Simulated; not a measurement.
# Tl4Mg2Ga2, PBE with spin-orbit coupling: a self-consistent calculation at fixed positions

Program: an electronic-structure code (development build), plane waves with its own PAW datasets. The cell is a known structure type with other elements put in, at an estimated volume. It was generated, and needn't be a real material.

## Input

Lengths are in Å, energies in eV and positions fractional. Keys for the starting density, mixing and convergence are left out.

```yaml
crystal:
  lattice:
    - [2.384191, 4.129539, 0.0]
    - [-2.384191, 4.129539, 0.0]
    - [0.0, 0.0, 9.251626]
  atoms:
    - { symbol: Tl, position: [0.3333, 0.3334, 0.08837] }
    - { symbol: Tl, position: [0.6666, 0.6667, 0.58837] }
    - { symbol: Tl, position: [0.3333, 0.3334, 0.41163] }
    - { symbol: Tl, position: [0.6667, 0.6667, 0.91163] }
    - { symbol: Mg, position: [0.6667, 0.6666, 0.25] }
    - { symbol: Mg, position: [0.3334, 0.3333, 0.75] }
    - { symbol: Ga, position: [0.0, 0.0, 0.0] }
    - { symbol: Ga, position: [0.0, 0.0, 0.5] }
kpoints:
  mp_grid: { grid: [4, 4, 2], shift: [0.0, 0.0, 0.5] }
magnetization:
  noncollinear: true
  spin_orbit: true
scf:
  occupations: { method: fermi_dirac }
hamiltonian:
  pseudopotentials: { kind: paw_fr }
  xc: pbe
basis:
  ecutwfc: 420
```

## Result

- Free energy: -57332.1800 eV per cell, -7166.5225 eV per atom (its zero depends on the PAW datasets)
- Energy extrapolated to zero smearing: -57332.1362 eV per cell
- Valence electrons: 98
- k-points at the start of the run: 16
- Spin: spinor wavefunctions, with every site's spin moment under 0.01 μB

Electrons near each atom are the smooth valence density's integral over a sphere (radii in Å: Tl 1.40, Mg 1.40, Ga 1.40). The spheres may overlap, only waves up to 11 Å⁻¹ are summed, and the values aren't ionic charges.

| Atom | Electrons |
|---|---|
| Tl 1 | 11.45 |
| Tl 2 | 11.45 |
| Tl 3 | 11.45 |
| Tl 4 | 11.45 |
| Mg 5 | 8.83 |
| Mg 6 | 8.83 |
| Ga 7 | 11.95 |
| Ga 8 | 11.95 |

Long-wave Fourier components of the smooth valence density, as its integral over the cell times exp(-iG·r), in electrons:

| h k l | d, Å | Re | Im |
|---|---|---|---|
| 0 0 2 | 4.626 | 22.5 | 0.00 |
| 0 1 0 | 4.130 | -5.19 | 0.00 |
| 1 0 0 | 4.130 | -5.18 | 0.00 |
| 1 1 0 | 4.130 | -5.18 | 0.00 |
| 0 1 1 | 3.771 | -2.19 | 0.01 |
| 0 1 -1 | 3.771 | 2.19 | -0.01 |
| 1 0 1 | 3.771 | -2.19 | 0.00 |
| 1 0 -1 | 3.771 | 2.20 | 0.01 |
| 1 1 1 | 3.771 | 2.18 | 0.00 |
| 1 1 -1 | 3.771 | -2.19 | 0.00 |
| 0 1 2 | 3.081 | 19.1 | 0.00 |
| 0 1 -2 | 3.081 | 19.1 | 0.00 |
| 1 0 2 | 3.081 | 19.1 | 0.00 |
| 1 0 -2 | 3.081 | 19.1 | -0.01 |

This state isn't known to be the ground state.
